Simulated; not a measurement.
# Os2IO4Lu, PBE with spin-orbit coupling: a self-consistent calculation at fixed positions

Program: an electronic-structure code (development build), plane waves with its own PAW datasets. The cell is a known structure type with other elements put in, at an estimated volume. It was generated, and needn't be a real material.

## Input

Lengths are in Å, energies in eV and positions fractional. Keys for the starting density, mixing and convergence are left out.

```yaml
crystal:
  lattice:
    - [3.510627, 0.0, 0.0]
    - [0.0, 3.510627, 0.0]
    - [0.0, 0.0, 8.65485]
  atoms:
    - { symbol: Os, position: [0.5, 0.5, 0.7428] }
    - { symbol: Os, position: [0.5, 0.5, 0.2572] }
    - { symbol: I, position: [0.0, 0.0, 0.5] }
    - { symbol: O, position: [0.5, 0.0, 0.86] }
    - { symbol: O, position: [0.0, 0.5, 0.86] }
    - { symbol: O, position: [0.5, 0.0, 0.14] }
    - { symbol: O, position: [0.0, 0.5, 0.14] }
    - { symbol: Lu, position: [0.0, 0.0, 0.0] }
kpoints:
  mp_grid: { grid: [5, 5, 2], shift: [0.0, 0.0, 0.0] }
magnetization:
  noncollinear: true
  spin_orbit: true
scf:
  occupations: { method: fermi_dirac }
hamiltonian:
  pseudopotentials: { kind: paw_fr }
  xc: pbe
basis:
  ecutwfc: 420
```

## Result

- Free energy: -47358.3001 eV per cell, -5919.7875 eV per atom (its zero depends on the PAW datasets)
- Energy extrapolated to zero smearing: -47358.2338 eV per cell
- Valence electrons: 98
- k-points at the start of the run: 12
- Spin: spinor wavefunctions, with every site's spin moment under 0.01 μB

Electrons near each atom are the smooth valence density's integral over a sphere (radii in Å: Os 1.40, I 1.40, O 0.95, Lu 1.40). The spheres may overlap, only waves up to 11 Å⁻¹ are summed, and the values aren't ionic charges.

| Atom | Electrons |
|---|---|
| Os 1 | 14.91 |
| Os 2 | 14.91 |
| I 3 | 15.04 |
| O 4 | 5.85 |
| O 5 | 5.85 |
| O 6 | 5.85 |
| O 7 | 5.85 |
| Lu 8 | 23.76 |

Long-wave Fourier components of the smooth valence density, as its integral over the cell times exp(-iG·r), in electrons:

| h k l | d, Å | Re | Im |
|---|---|---|---|
| 0 0 1 | 8.655 | 21.3 | 0.00 |
| 0 0 2 | 4.327 | 5.85 | 0.00 |
| 0 1 0 | 3.511 | 9.48 | 0.00 |
| 1 0 0 | 3.511 | 9.48 | 0.00 |
| 0 1 1 | 3.253 | 8.29 | 0.00 |
| 0 1 -1 | 3.253 | 8.29 | 0.00 |
| 1 0 1 | 3.253 | 8.29 | 0.00 |
| 1 0 -1 | 3.253 | 8.29 | 0.00 |
| 0 0 3 | 2.885 | -5.84 | 0.00 |
| 0 1 2 | 2.726 | 41.7 | 0.00 |
| 0 1 -2 | 2.726 | 41.7 | 0.00 |
| 1 0 2 | 2.726 | 41.7 | 0.00 |
| 1 0 -2 | 2.726 | 41.7 | 0.00 |
| 1 1 0 | 2.482 | 22.8 | 0.00 |

This state isn't known to be the ground state.
